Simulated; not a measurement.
# Au2Na2As4K4, r2SCAN: a self-consistent calculation at fixed positions

Program: an electronic-structure code (development build), plane waves with its own PAW datasets. The cell is a known structure type with other elements put in, at an estimated volume. It was generated, and needn't be a real material.

## Input

Lengths are in Å, energies in eV and positions fractional. Keys for the starting density, mixing and convergence are left out.

```yaml
crystal:
  lattice:
    - [0.0, 0.0, 6.639538]
    - [6.800638, 0.0, 0.0]
    - [3.400319, 7.478722, -3.319769]
  atoms:
    - { symbol: Au, position: [0.75, 0.5, 0.0] }
    - { symbol: Au, position: [0.25, 0.5, 0.0] }
    - { symbol: Na, position: [0.25, 0.0, 0.0] }
    - { symbol: Na, position: [0.75, 0.0, 0.0] }
    - { symbol: As, position: [0.59463, 0.60684, 0.18926] }
    - { symbol: As, position: [0.40537, 0.39316, 0.81074] }
    - { symbol: As, position: [0.90537, 0.7961, 0.81074] }
    - { symbol: As, position: [0.09463, 0.2039, 0.18926] }
    - { symbol: K, position: [0.82584, 0.41583, 0.65168] }
    - { symbol: K, position: [0.17416, 0.58417, 0.34832] }
    - { symbol: K, position: [0.67416, 0.06751, 0.34832] }
    - { symbol: K, position: [0.32584, 0.93249, 0.65168] }
kpoints:
  mp_grid: { grid: [3, 3, 3], shift: [0.0, 0.0, 0.0] }
magnetization:
  spin_polarized: false
scf:
  occupations: { method: fermi_dirac }
  lower_state_search: "off"
hamiltonian:
  pseudopotentials: { kind: paw }
  xc: r2scan
basis:
  ecutwfc: 500
```

## Result

- Free energy: -54937.1137 eV per cell, -4578.0928 eV per atom (its zero depends on the PAW datasets)
- Energy extrapolated to zero smearing: -54937.0227 eV per cell
- Valence electrons: 152
- k-points at the start of the run: 8
- Spin: not polarised

Electrons near each atom are the smooth valence density's integral over a sphere (radii in Å: Au 1.40, Na 1.40, As 1.40, K 1.40). The spheres may overlap, only waves up to 11 Å⁻¹ are summed, and the values aren't ionic charges.

| Atom | Electrons |
|---|---|
| Au 1 | 17.93 |
| Au 2 | 17.93 |
| Na 3 | 8.32 |
| Na 4 | 8.32 |
| As 5 | 14.04 |
| As 6 | 14.04 |
| As 7 | 14.04 |
| As 8 | 14.04 |
| K 9 | 7.83 |
| K 10 | 7.83 |
| K 11 | 7.83 |
| K 12 | 7.83 |

Long-wave Fourier components of the smooth valence density, as its integral over the cell times exp(-iG·r), in electrons:

| h k l | d, Å | Re | Im |
|---|---|---|---|
| 0 0 1 | 7.479 | 54.3 | 0.00 |
| 0 1 0 | 6.191 | -30.2 | 0.00 |
| 0 1 1 | 6.191 | -30.2 | 0.00 |
| 0 1 2 | 4.021 | -11.8 | 0.00 |
| 0 1 -1 | 4.021 | -11.8 | 0.00 |
| 1 1 1 | 4.010 | -21.8 | 0.00 |
| 1 1 -1 | 4.010 | 21.8 | 0.00 |
| 1 -1 0 | 4.010 | 21.8 | 0.00 |
| 1 -1 -2 | 4.010 | -21.8 | 0.00 |
| 0 0 2 | 3.739 | 0.68 | 0.00 |
| 0 2 1 | 3.400 | -18.2 | 0.00 |
| 2 0 -1 | 3.320 | 25.8 | 0.00 |
| 0 2 0 | 3.095 | 36.8 | 0.00 |
| 0 2 2 | 3.095 | 36.8 | 0.00 |

This state isn't known to be the ground state.
